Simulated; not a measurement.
# Yb2As4Cu2, PBE: a self-consistent calculation at fixed positions

Program: an electronic-structure code (development build), plane waves with its own PAW datasets. The cell is a known structure type with other elements put in, then strained and with its atoms displaced. It was generated, and needn't be a real material.

## Input

Lengths are in Å, energies in eV and positions fractional. Keys for the starting density, mixing and convergence are left out.

```yaml
crystal:
  lattice:
    - [3.882608, 0.001256, -0.005076]
    - [0.001256, 3.894135, 0.007395]
    - [-0.012877, 0.018761, 9.862092]
  atoms:
    - { symbol: Yb, position: [0.224181, 0.252298, 0.238644] }
    - { symbol: Yb, position: [0.727991, 0.733364, 0.751388] }
    - { symbol: As, position: [0.74091, 0.263771, 0.989096] }
    - { symbol: As, position: [0.263985, 0.749833, 0.005555] }
    - { symbol: As, position: [0.753091, 0.753994, 0.34357] }
    - { symbol: As, position: [0.222374, 0.231018, 0.664552] }
    - { symbol: Cu, position: [0.729146, 0.266951, 0.493069] }
    - { symbol: Cu, position: [0.255159, 0.752306, 0.496805] }
kpoints:
  mp_grid: { grid: [5, 5, 2], shift: [0.0, 0.5, 0.5] }
magnetization:
  spin_polarized: false
scf:
  occupations: { method: fermi_dirac }
  lower_state_search: "off"
hamiltonian:
  pseudopotentials: { kind: paw }
  xc: pbe
basis:
  ecutwfc: 420
```

## Result

- Free energy: -60270.2292 eV per cell, -7533.7786 eV per atom (its zero depends on the PAW datasets)
- Energy extrapolated to zero smearing: -60270.1016 eV per cell
- Valence electrons: 146
- k-points at the start of the run: 25
- Spin: not polarised

Electrons near each atom are the smooth valence density's integral over a sphere (radii in Å: Yb 1.40, As 1.40, Cu 1.40). The spheres may overlap, only waves up to 11 Å⁻¹ are summed, and the values aren't ionic charges.

| Atom | Electrons |
|---|---|
| Yb 1 | 22.08 |
| Yb 2 | 22.10 |
| As 3 | 14.00 |
| As 4 | 14.00 |
| As 5 | 14.33 |
| As 6 | 14.28 |
| Cu 7 | 18.72 |
| Cu 8 | 18.72 |

Long-wave Fourier components of the smooth valence density, as its integral over the cell times exp(-iG·r), in electrons:

| h k l | d, Å | Re | Im |
|---|---|---|---|
| 0 0 1 | 9.862 | -21.7 | -0.24 |
| 0 0 2 | 4.931 | 7.70 | 1.03 |
| 0 1 0 | 3.894 | -3.05 | 0.11 |
| 1 0 0 | 3.883 | -1.61 | 0.14 |
| 0 1 1 | 3.627 | -16.7 | -2.41 |
| 0 1 -1 | 3.617 | 15.9 | -0.98 |
| 1 0 -1 | 3.616 | 17.7 | 2.31 |
| 1 0 1 | 3.610 | -17.6 | -5.39 |
| 0 0 3 | 3.287 | 7.74 | -3.88 |
| 0 1 2 | 3.062 | -19.1 | -0.02 |
| 1 0 -2 | 3.054 | 18.5 | 2.41 |
| 0 1 -2 | 3.050 | 17.2 | 2.13 |
| 1 0 2 | 3.047 | -28.7 | -1.56 |
| 1 1 0 | 2.750 | -2.13 | -9.77 |

This state isn't known to be the ground state.
